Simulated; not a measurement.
# O5NaVBi, r2SCAN: a self-consistent calculation at fixed positions

Program: an electronic-structure code (development build), plane waves with its own PAW datasets. The system is an isolated atom, molecule or cluster in a periodic box.

## Input

Lengths are in Å, energies in eV and positions fractional. Keys for the starting density, mixing and convergence are left out.

```yaml
crystal:
  lattice:
    - [12.869016, 0.0, 0.0]
    - [0.0, 13.912972, 0.0]
    - [0.0, 0.0, 12.273269]
  atoms:
    - { symbol: O, position: [0.361846279, 0.578872693, 0.505181249] }
    - { symbol: Na, position: [0.475507637, 0.390815882, 0.379410383] }
    - { symbol: O, position: [0.544684647, 0.515353833, 0.532676093] }
    - { symbol: O, position: [0.635096255, 0.357839416, 0.453339213] }
    - { symbol: V, position: [0.444722141, 0.578970172, 0.603780811] }
    - { symbol: O, position: [0.435865405, 0.334695253, 0.552659816] }
    - { symbol: Bi, position: [0.638153721, 0.377164559, 0.620589617] }
    - { symbol: O, position: [0.504945203, 0.665304747, 0.380390702] }
kpoints:
  mp_grid: { grid: [1, 1, 1], shift: [0.0, 0.0, 0.0] }
magnetization:
  spin_polarized: false
scf:
  occupations: { method: fermi_dirac }
  lower_state_search: "off"
hamiltonian:
  pseudopotentials: { kind: paw }
  xc: r2scan
basis:
  ecutwfc: 500
```

## Result

- Free energy: -19643.8442 eV per cell, -2455.4805 eV per atom (its zero depends on the PAW datasets)
- Energy extrapolated to zero smearing: -19643.6361 eV per cell
- Valence electrons: 67
- k-points at the start of the run: 1
- Spin: not polarised

Electrons near each atom are the smooth valence density's integral over a sphere (radii in Å: O 0.95, Na 1.40, V 1.40, Bi 1.40). The spheres may overlap, only waves up to 11 Å⁻¹ are summed, and the values aren't ionic charges.

| Atom | Electrons |
|---|---|
| O 1 | 5.62 |
| Na 2 | 8.21 |
| O 3 | 5.53 |
| O 4 | 5.49 |
| V 5 | 13.19 |
| O 6 | 5.30 |
| Bi 7 | 12.63 |
| O 8 | 5.19 |

Long-wave Fourier components of the smooth valence density, as its integral over the cell times exp(-iG·r), in electrons:

| h k l | d, Å | Re | Im |
|---|---|---|---|
| 0 1 0 | 13.913 | -48.9 | -10.8 |
| 1 0 0 | 12.869 | -54.5 | 4.71 |
| 0 0 1 | 12.273 | -54.4 | 8.37 |
| 1 1 0 | 9.447 | 51.5 | 4.12 |
| 1 -1 0 | 9.447 | 28.4 | -8.70 |
| 0 1 1 | 9.204 | 43.4 | 0.89 |
| 0 1 -1 | 9.204 | 36.5 | 16.1 |
| 1 0 1 | 8.882 | 40.9 | -7.38 |
| 1 0 -1 | 8.882 | 47.5 | 2.18 |
| 1 1 1 | 7.486 | -41.1 | 5.32 |
| 1 1 -1 | 7.486 | -42.4 | -13.9 |
| 1 -1 1 | 7.486 | -19.4 | 6.56 |
| 1 -1 -1 | 7.486 | -27.4 | 5.94 |
| 0 2 0 | 6.957 | 9.98 | 11.1 |

This state isn't known to be the ground state.
